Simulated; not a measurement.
# Co2Ti4, r2SCANh: a self-consistent calculation at fixed positions

Program: an electronic-structure code (development build), plane waves with its own PAW datasets. The cell matches entry 1525181 of the Crystallography Open Database, at 0.977 times its volume per atom.

## Input

Lengths are in Å, energies in eV and positions fractional. Keys for the starting density, mixing and convergence are left out.

```yaml
crystal:
  lattice:
    - [0.0, 3.33928934, 3.33928934]
    - [3.33928934, 0.0, 3.33928934]
    - [3.33928934, 3.33928934, 0.0]
  atoms:
    - { symbol: Co, position: [0.0, 0.0, 0.0], spin: 3.0 }
    - { symbol: Co, position: [0.25, 0.25, 0.25], spin: 3.0 }
    - { symbol: Ti, position: [0.625, 0.625, 0.625], spin: 1.0 }
    - { symbol: Ti, position: [0.125, 0.625, 0.625], spin: 1.0 }
    - { symbol: Ti, position: [0.625, 0.625, 0.125], spin: 1.0 }
    - { symbol: Ti, position: [0.625, 0.125, 0.625], spin: 1.0 }
kpoints:
  mp_grid: { grid: [5, 5, 5], shift: [0, 0, 0] }
magnetization:
  spin_polarized: true
scf:
  occupations: { method: cold, width: 0.0371 }
hamiltonian:
  pseudopotentials: { kind: paw }
  xc: r2scanh
basis:
  ecutwfc: 500
```

## Result

- Free energy: -20271.0656 eV per cell, -3378.5109 eV per atom (its zero depends on the PAW datasets)
- Energy extrapolated to zero smearing: -20271.0656 eV per cell
- Valence electrons: 82
- k-points at the start of the run: 10
- Spin: collinear
- Total spin moment of the cell: about 4.2 μB

Electrons near each atom are the smooth valence density's integral over a sphere (radii in Å: Co 1.39, Ti 1.40). The spheres may overlap, only waves up to 11 Å⁻¹ are summed, and the values aren't ionic charges. The spin moments are the program's own, from other spheres that don't overlap.

| Atom | Electrons | Spin moment, μB |
|---|---|---|
| Co 1 | 16.77 | 1.65 |
| Co 2 | 16.77 | 1.65 |
| Ti 3 | 11.84 | 0.28 |
| Ti 4 | 11.84 | 0.28 |
| Ti 5 | 11.84 | 0.29 |
| Ti 6 | 11.84 | 0.29 |

Long-wave Fourier components of the smooth valence density, as its integral over the cell times exp(-iG·r), in electrons:

| h k l | d, Å | Re | Im |
|---|---|---|---|
| 0 1 0 | 3.856 | 1.70 | -1.70 |
| 1 0 0 | 3.856 | 1.70 | -1.70 |
| 1 1 1 | 3.856 | 1.70 | 1.70 |
| 0 0 1 | 3.856 | 1.70 | -1.70 |
| 1 -1 0 | 2.361 | 21.8 | 0.00 |
| 0 1 -1 | 2.361 | 21.8 | 0.00 |
| 1 0 -1 | 2.361 | 21.8 | 0.00 |
| 1 2 1 | 2.361 | 21.8 | 0.00 |
| 2 1 1 | 2.361 | 21.8 | 0.00 |
| 1 1 2 | 2.361 | 21.8 | 0.00 |
| 1 2 0 | 2.014 | 16.3 | 16.3 |
| 2 1 0 | 2.014 | 16.3 | 16.3 |
| 2 2 1 | 2.014 | 16.3 | -16.3 |
| 0 2 1 | 2.014 | 16.3 | 16.3 |

This state isn't known to be the ground state.
